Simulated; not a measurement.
# Sn3Rh3Er3, r2SCAN: a self-consistent calculation at fixed positions

Program: an electronic-structure code (development build), plane waves with its own PAW datasets. The cell matches entry 7222607 of the Crystallography Open Database, at 0.995 times its volume per atom.

## Input

Lengths are in Å, energies in eV and positions fractional. Keys for the starting density, mixing and convergence are left out.

```yaml
crystal:
  lattice:
    - [7.51968508, 0.0, 0.0]
    - [-3.75984254, 6.51223894, 0.0]
    - [0.0, 0.0, 3.7150219]
  atoms:
    - { symbol: Sn, position: [0.2642, 0.0, 0.5] }
    - { symbol: Sn, position: [0.7358, 0.7358, 0.5] }
    - { symbol: Sn, position: [0.0, 0.2642, 0.5] }
    - { symbol: Rh, position: [0.6667, 0.3333, 0.5], spin: 1.0 }
    - { symbol: Rh, position: [0.3333, 0.6667, 0.5], spin: -1.0 }
    - { symbol: Er, position: [0.59722, 0.0, 0.0], spin: 3.0 }
    - { symbol: Er, position: [0.40278, 0.40278, 0.0], spin: -3.0 }
    - { symbol: Er, position: [0.0, 0.59722, 0.0], spin: 3.0 }
    - { symbol: Rh, position: [0.0, 0.0, 0.0], spin: -1.0 }
kpoints:
  mp_grid: { grid: [3, 3, 5], shift: [0.0, 0.0, 0.5] }
magnetization:
  spin_polarized: true
scf:
  occupations: { method: fermi_dirac }
hamiltonian:
  pseudopotentials: { kind: paw }
  xc: r2scan
basis:
  ecutwfc: 500
```

## Result

- Free energy: -73669.1005 eV per cell, -8185.4556 eV per atom (its zero depends on the PAW datasets)
- Energy extrapolated to zero smearing: -73669.0090 eV per cell
- Valence electrons: 159
- k-points at the start of the run: 15
- Spin: collinear
- Total spin moment of the cell: about 3.0 μB

Electrons near each atom are the smooth valence density's integral over a sphere (radii in Å: Sn 1.40, Rh 1.40, Er 1.40). The spheres may overlap, only waves up to 11 Å⁻¹ are summed, and the values aren't ionic charges. The spin moments are the program's own, from other spheres that don't overlap.

| Atom | Electrons | Spin moment, μB |
|---|---|---|
| Sn 1 | 12.45 | 0.00 |
| Sn 2 | 12.45 | 0.00 |
| Sn 3 | 12.45 | 0.00 |
| Rh 4 | 16.39 | 0.00 |
| Rh 5 | 16.39 | 0.00 |
| Er 6 | 19.90 | 2.95 |
| Er 7 | 19.90 | -2.95 |
| Er 8 | 19.90 | 2.95 |
| Rh 9 | 16.49 | 0.00 |

Long-wave Fourier components of the smooth valence density, as its integral over the cell times exp(-iG·r), in electrons:

| h k l | d, Å | Re | Im |
|---|---|---|---|
| 0 1 0 | 6.512 | -2.53 | 0.00 |
| 1 0 0 | 6.512 | -2.54 | 0.00 |
| 1 -1 0 | 6.512 | -2.55 | 0.00 |
| 1 1 0 | 3.760 | 5.44 | 13.2 |
| 1 -2 0 | 3.760 | 5.44 | 13.2 |
| 2 -1 0 | 3.760 | 5.45 | -13.2 |
| 0 0 1 | 3.715 | 7.30 | 0.00 |
| 0 2 0 | 3.256 | 17.0 | 0.00 |
| 2 0 0 | 3.256 | 17.0 | 0.00 |
| 2 -2 0 | 3.256 | 17.0 | 0.00 |
| 0 1 1 | 3.227 | 6.19 | 0.00 |
| 0 1 -1 | 3.227 | 6.19 | 0.00 |
| 1 0 1 | 3.227 | 6.19 | 0.00 |
| 1 0 -1 | 3.227 | 6.19 | 0.00 |

This state isn't known to be the ground state. An open f shell has many self-consistent states, and a run often ends in a higher one.
